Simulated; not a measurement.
# SeRb2Cl6, revPBE: a self-consistent calculation at fixed positions

Program: an electronic-structure code (development build), plane waves with its own PAW datasets. The cell is disordered. It was generated, and needn't be a real material.

## Input

Lengths are in Å, energies in eV and positions fractional. Keys for the starting density, mixing and convergence are left out.

```yaml
crystal:
  lattice:
    - [6.231098, 0.54616, 0.55078]
    - [0.45269, 6.477722, 0.911435]
    - [-0.231431, -0.091136, 6.597438]
  atoms:
    - { symbol: Se, position: [0.329807, 0.889271, 0.225043] }
    - { symbol: Rb, position: [0.860663, 0.666504, 0.350179] }
    - { symbol: Rb, position: [0.420649, 0.266898, 0.537857] }
    - { symbol: Cl, position: [0.047709, 0.928919, 0.918827] }
    - { symbol: Cl, position: [0.950205, 0.128922, 0.464683] }
    - { symbol: Cl, position: [0.679011, 0.844308, 0.823389] }
    - { symbol: Cl, position: [0.010234, 0.488219, 0.868471] }
    - { symbol: Cl, position: [0.301359, 0.769935, 0.6351] }
    - { symbol: Cl, position: [0.556707, 0.507744, 0.00667] }
kpoints:
  mp_grid: { grid: [3, 3, 3], shift: [0.0, 0.0, 0.0] }
magnetization:
  spin_polarized: false
scf:
  occupations: { method: fermi_dirac }
  lower_state_search: "off"
hamiltonian:
  pseudopotentials: { kind: paw }
  xc: revpbe
basis:
  ecutwfc: 420
```

## Result

- Free energy: -18513.7905 eV per cell, -2057.0878 eV per atom (its zero depends on the PAW datasets)
- Energy extrapolated to zero smearing: -18513.6230 eV per cell
- Valence electrons: 76
- k-points at the start of the run: 14
- Spin: not polarised

Electrons near each atom are the smooth valence density's integral over a sphere (radii in Å: Se 1.40, Rb 1.40, Cl 1.28). The spheres may overlap, only waves up to 11 Å⁻¹ are summed, and the values aren't ionic charges.

| Atom | Electrons |
|---|---|
| Se 1 | 14.52 |
| Rb 2 | 7.46 |
| Rb 3 | 7.46 |
| Cl 4 | 6.02 |
| Cl 5 | 6.14 |
| Cl 6 | 6.04 |
| Cl 7 | 6.06 |
| Cl 8 | 6.06 |
| Cl 9 | 6.04 |

Long-wave Fourier components of the smooth valence density, as the integral over the cell of the density times exp(-iG·r), in electrons:

| h k l | d, Å | Re | Im |
|---|---|---|---|
| 0 0 1 | 6.549 | -0.88 | -2.67 |
| 0 1 0 | 6.422 | 8.29 | 17.2 |
| 1 0 0 | 6.188 | -1.10 | -8.93 |
| 0 1 1 | 4.877 | 1.21 | 1.66 |
| 1 1 0 | 4.867 | 3.07 | -11.8 |
| 1 0 1 | 4.571 | -5.86 | 6.21 |
| 1 0 -1 | 4.428 | 6.01 | -1.69 |
| 0 1 -1 | 4.340 | -8.04 | 14.7 |
| 1 1 1 | 4.136 | -10.9 | -6.86 |
| 1 -1 0 | 4.135 | -3.49 | -9.08 |
| 1 1 -1 | 3.711 | 13.8 | -2.67 |
| 1 -1 -1 | 3.583 | 9.64 | -6.80 |
| 1 -1 1 | 3.415 | -8.82 | 6.76 |
| 0 0 2 | 3.274 | -1.73 | 6.34 |

This state isn't known to be the ground state.
